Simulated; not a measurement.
# Ba2Cd2Sb2F2, PBE: a self-consistent calculation at fixed positions

Program: an electronic-structure code (development build), plane waves with its own PAW datasets. The cell is strained, with displaced atoms. It was generated, and needn't be a real material.

## Input

Lengths are in Å, energies in eV and positions fractional. Keys for the starting density, mixing and convergence are left out.

```yaml
crystal:
  lattice:
    - [4.450596, -0.00422, -0.00128]
    - [-0.00422, 4.685777, -0.082207]
    - [-0.002723, -0.174854, 9.92035]
  atoms:
    - { symbol: Ba, position: [0.231619, 0.24886, 0.38111] }
    - { symbol: Ba, position: [0.738256, 0.682989, 0.61551] }
    - { symbol: Cd, position: [0.263842, 0.764336, 0.00496] }
    - { symbol: Cd, position: [0.825161, 0.283513, 0.020279] }
    - { symbol: Sb, position: [0.205798, 0.228127, 0.819932] }
    - { symbol: Sb, position: [0.693504, 0.726834, 0.174358] }
    - { symbol: F, position: [0.260182, 0.754884, 0.538363] }
    - { symbol: F, position: [0.725461, 0.216061, 0.50438] }
kpoints:
  mp_grid: { grid: [4, 4, 2], shift: [0.5, 0.5, 0.5] }
magnetization:
  spin_polarized: false
scf:
  occupations: { method: fermi_dirac }
  lower_state_search: "off"
hamiltonian:
  pseudopotentials: { kind: paw }
  xc: pbe
basis:
  ecutwfc: 420
```

## Result

- Free energy: -43000.8730 eV per cell, -5375.1091 eV per atom (its zero depends on the PAW datasets)
- Energy extrapolated to zero smearing: -43000.8727 eV per cell
- Valence electrons: 104
- k-points at the start of the run: 16
- Spin: not polarised

Electrons near each atom are the smooth valence density's integral over a sphere (radii in Å: Ba 1.40, Cd 1.40, Sb 1.40, F 0.96). The spheres may overlap, only waves up to 11 Å⁻¹ are summed, and the values aren't ionic charges.

| Atom | Electrons |
|---|---|
| Ba 1 | 7.36 |
| Ba 2 | 7.46 |
| Cd 3 | 18.82 |
| Cd 4 | 18.86 |
| Sb 5 | 13.19 |
| Sb 6 | 13.29 |
| F 7 | 6.74 |
| F 8 | 6.74 |

Long-wave Fourier components of the smooth valence density, as its integral over the cell times exp(-iG·r), in electrons:

| h k l | d, Å | Re | Im |
|---|---|---|---|
| 0 0 1 | 9.916 | 24.1 | -1.05 |
| 0 0 2 | 4.958 | 31.9 | -9.20 |
| 0 1 0 | 4.684 | -2.97 | -0.05 |
| 1 0 0 | 4.451 | 4.03 | -1.97 |
| 0 1 -1 | 4.294 | -12.1 | -0.76 |
| 0 1 1 | 4.179 | 8.32 | 2.81 |
| 1 0 -1 | 4.061 | -7.89 | -6.35 |
| 1 0 1 | 4.059 | 20.8 | 2.67 |
| 0 1 -2 | 3.466 | -24.1 | -3.70 |
| 0 1 2 | 3.346 | 22.3 | 5.25 |
| 1 0 -2 | 3.313 | -18.4 | -4.64 |
| 1 0 2 | 3.311 | 26.5 | 3.60 |
| 0 0 3 | 3.305 | 3.36 | -3.15 |
| 1 -1 0 | 3.229 | -13.0 | 6.53 |

This state isn't known to be the ground state.
